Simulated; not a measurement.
# Rh4Al4, PBE: a self-consistent calculation at fixed positions

Program: an electronic-structure code (development build), plane waves with its own PAW datasets. The cell is disordered. It was generated, and needn't be a real material.

## Input

Lengths are in Å, energies in eV and positions fractional. Keys for the starting density, mixing and convergence are left out.

```yaml
crystal:
  lattice:
    - [5.629662, -0.447009, -0.030329]
    - [-0.381443, 4.37232, 0.298678]
    - [0.106279, 0.255041, 4.574419]
  atoms:
    - { symbol: Rh, position: [0.692031, 0.364515, 0.378543] }
    - { symbol: Rh, position: [0.282297, 0.411185, 0.91856] }
    - { symbol: Rh, position: [0.678925, 0.208362, 0.889088] }
    - { symbol: Rh, position: [0.140746, 0.503529, 0.421577] }
    - { symbol: Al, position: [0.971511, 0.040951, 0.22881] }
    - { symbol: Al, position: [0.753721, 0.720605, 0.946326] }
    - { symbol: Al, position: [0.529348, 0.793165, 0.536847] }
    - { symbol: Al, position: [0.316175, 0.901719, 0.0654] }
kpoints:
  mp_grid: { grid: [3, 4, 4], shift: [0.5, 0.5, 0.0] }
magnetization:
  spin_polarized: false
scf:
  occupations: { method: fermi_dirac }
  lower_state_search: "off"
hamiltonian:
  pseudopotentials: { kind: paw }
  xc: pbe
basis:
  ecutwfc: 420
```

## Result

- Free energy: -27759.4711 eV per cell, -3469.9339 eV per atom (its zero depends on the PAW datasets)
- Energy extrapolated to zero smearing: -27759.3882 eV per cell
- Valence electrons: 80
- k-points at the start of the run: 24
- Spin: not polarised

Electrons near each atom are the smooth valence density's integral over a sphere (radii in Å: Rh 1.40, Al 1.40). The spheres may overlap, only waves up to 11 Å⁻¹ are summed, and the values aren't ionic charges.

| Atom | Electrons |
|---|---|
| Rh 1 | 16.86 |
| Rh 2 | 16.77 |
| Rh 3 | 17.10 |
| Rh 4 | 16.66 |
| Al 5 | 2.92 |
| Al 6 | 3.11 |
| Al 7 | 2.79 |
| Al 8 | 3.17 |

Long-wave Fourier components of the smooth valence density, as its integral over the cell times exp(-iG·r), in electrons:

| h k l | d, Å | Re | Im |
|---|---|---|---|
| 1 0 0 | 5.566 | -5.99 | 2.08 |
| 0 0 1 | 4.546 | 2.09 | -1.76 |
| 0 1 0 | 4.304 | -27.6 | -26.8 |
| 1 -1 0 | 3.722 | -16.7 | 5.97 |
| 1 0 1 | 3.582 | -7.52 | -8.17 |
| 1 0 -1 | 3.464 | -10.6 | 4.20 |
| 0 1 1 | 3.341 | 13.8 | -0.57 |
| 1 1 0 | 3.158 | 8.14 | 21.2 |
| 1 -1 -1 | 3.008 | 13.6 | 0.64 |
| 0 1 -1 | 2.947 | 5.29 | -13.6 |
| 2 0 0 | 2.783 | -25.0 | -20.1 |
| 1 -1 1 | 2.767 | 2.78 | 7.47 |
| 1 1 1 | 2.740 | -6.09 | 7.70 |
| 2 -1 0 | 2.540 | 21.3 | -6.73 |

This state isn't known to be the ground state.
